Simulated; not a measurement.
# Mn2Br5Rb2, PBE: a self-consistent calculation at fixed positions

Program: an electronic-structure code (development build), plane waves with its own PAW datasets. The cell is a crystal's, with a point defect. It was generated, and needn't be a real material.

## Input

Lengths are in Å, energies in eV and positions fractional. Keys for the starting density, mixing and convergence are left out.

```yaml
crystal:
  lattice:
    - [3.913385, 6.775784, -0.343867]
    - [-4.013597, 6.833641, -0.255576]
    - [-0.074159, -0.290696, 6.383338]
  atoms:
    - { symbol: Mn, position: [0.008923, 0.982836, 0.999873] }
    - { symbol: Mn, position: [0.995949, 0.018049, 0.511804] }
    - { symbol: Br, position: [0.843693, 0.331668, 0.753439] }
    - { symbol: Br, position: [0.69219, 0.135764, 0.243478] }
    - { symbol: Br, position: [0.821075, 0.848287, 0.752983] }
    - { symbol: Br, position: [0.187411, 0.658164, 0.267823] }
    - { symbol: Br, position: [0.349675, 0.821348, 0.760023] }
    - { symbol: Rb, position: [0.328913, 0.319269, 0.763554] }
    - { symbol: Rb, position: [0.653732, 0.674574, 0.268997] }
kpoints:
  mp_grid: { grid: [3, 3, 3], shift: [0.5, 0.5, 0.0] }
magnetization:
  spin_polarized: false
scf:
  occupations: { method: fermi_dirac }
  lower_state_search: "off"
hamiltonian:
  pseudopotentials: { kind: paw }
  xc: pbe
basis:
  ecutwfc: 420
```

## Result

- Free energy: -28251.7138 eV per cell, -3139.0793 eV per atom (its zero depends on the PAW datasets)
- Energy extrapolated to zero smearing: -28251.4099 eV per cell
- Valence electrons: 83
- k-points at the start of the run: 14
- Spin: not polarised

Electrons near each atom are the smooth valence density's integral over a sphere (radii in Å: Mn 1.40, Br 1.40, Rb 1.40). The spheres may overlap, only waves up to 11 Å⁻¹ are summed, and the values aren't ionic charges.

| Atom | Electrons |
|---|---|
| Mn 1 | 13.88 |
| Mn 2 | 13.92 |
| Br 3 | 6.03 |
| Br 4 | 6.05 |
| Br 5 | 6.05 |
| Br 6 | 6.02 |
| Br 7 | 6.02 |
| Rb 8 | 7.42 |
| Rb 9 | 7.42 |

Long-wave Fourier components of the smooth valence density, as its integral over the cell times exp(-iG·r), in electrons:

| h k l | d, Å | Re | Im |
|---|---|---|---|
| 0 1 0 | 6.892 | 24.7 | 5.47 |
| 1 0 0 | 6.795 | 22.3 | 4.76 |
| 1 1 0 | 6.783 | 28.4 | 3.80 |
| 0 0 1 | 6.363 | -0.02 | 6.94 |
| 1 1 -1 | 4.864 | -2.65 | 5.22 |
| 1 0 -1 | 4.804 | -6.22 | -4.90 |
| 0 1 -1 | 4.734 | -6.72 | -1.91 |
| 0 1 1 | 4.618 | 8.07 | 4.47 |
| 1 0 1 | 4.500 | 5.65 | 1.80 |
| 1 1 1 | 4.446 | 2.34 | -0.47 |
| 1 -1 0 | 3.962 | 21.9 | 4.22 |
| 1 2 0 | 3.955 | 29.7 | 2.36 |
| 2 1 0 | 3.901 | 30.0 | 0.06 |
| 2 1 -1 | 3.466 | -0.62 | 3.51 |

This state isn't known to be the ground state.
